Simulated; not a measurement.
# Bi2Fe2O6, r2SCAN: a self-consistent calculation at fixed positions

Program: an electronic-structure code (development build), plane waves with its own PAW datasets. The cell is strained, with displaced atoms. It was generated, and needn't be a real material.

## Input

Lengths are in Å, energies in eV and positions fractional. Keys for the starting density, mixing and convergence are left out.

```yaml
crystal:
  lattice:
    - [5.387309, 0.031949, -0.003122]
    - [-2.665986, 4.653493, -0.026243]
    - [-2.687021, 1.513889, 4.385422]
  atoms:
    - { symbol: Bi, position: [0.003724, 0.007981, 0.003065] }
    - { symbol: Bi, position: [0.495328, 0.49677, 0.501725] }
    - { symbol: Fe, position: [0.208553, 0.778014, 0.660434] }
    - { symbol: Fe, position: [0.723498, 0.269122, 0.174596] }
    - { symbol: O, position: [0.390435, 0.056277, 0.855187] }
    - { symbol: O, position: [0.933409, 0.476806, 0.856867] }
    - { symbol: O, position: [0.524174, 0.610881, 0.860745] }
    - { symbol: O, position: [0.428279, 0.092385, 0.358157] }
    - { symbol: O, position: [0.007401, 0.547126, 0.364207] }
    - { symbol: O, position: [0.900497, 0.98176, 0.358034] }
kpoints:
  mp_grid: { grid: [4, 4, 4], shift: [0.0, 0.5, 0.5] }
magnetization:
  spin_polarized: false
scf:
  occupations: { method: fermi_dirac }
  lower_state_search: "off"
hamiltonian:
  pseudopotentials: { kind: paw }
  xc: r2scan
basis:
  ecutwfc: 500
```

## Result

- Free energy: -37201.0547 eV per cell, -3720.1055 eV per atom (its zero depends on the PAW datasets)
- Energy extrapolated to zero smearing: -37200.9310 eV per cell
- Valence electrons: 98
- k-points at the start of the run: 32
- Spin: not polarised

Electrons near each atom are the smooth valence density's integral over a sphere (radii in Å: Bi 1.40, Fe 1.40, O 0.95). The spheres may overlap, only waves up to 11 Å⁻¹ are summed, and the values aren't ionic charges.

| Atom | Electrons |
|---|---|
| Bi 1 | 12.82 |
| Bi 2 | 12.77 |
| Fe 3 | 16.90 |
| Fe 4 | 16.86 |
| O 5 | 5.77 |
| O 6 | 5.77 |
| O 7 | 5.74 |
| O 8 | 5.78 |
| O 9 | 5.77 |
| O 10 | 5.81 |

Long-wave Fourier components of the smooth valence density, as the integral over the cell of the density times exp(-iG·r), in electrons:

| h k l | d, Å | Re | Im |
|---|---|---|---|
| 0 1 0 | 4.418 | 1.01 | -0.80 |
| 1 0 0 | 4.409 | 1.54 | -0.16 |
| 0 0 1 | 4.393 | -1.22 | -0.50 |
| 1 -1 -1 | 4.372 | -0.62 | 0.78 |
| 1 0 -1 | 3.834 | -11.4 | 14.1 |
| 1 -1 0 | 3.804 | -10.5 | -14.7 |
| 0 1 1 | 3.788 | -10.8 | -15.3 |
| 1 1 0 | 2.709 | 25.6 | -0.76 |
| 0 1 -1 | 2.707 | 27.2 | -6.92 |
| 2 -1 -1 | 2.693 | 26.0 | 1.69 |
| 1 0 1 | 2.687 | 25.5 | 8.11 |
| 1 -2 -1 | 2.681 | 26.0 | 0.12 |
| 1 -1 -2 | 2.680 | 26.4 | -6.54 |
| 1 1 -1 | 2.317 | -7.90 | -6.76 |

This state isn't known to be the ground state. Spin polarisation was switched off, and a magnetic state may lie much lower.
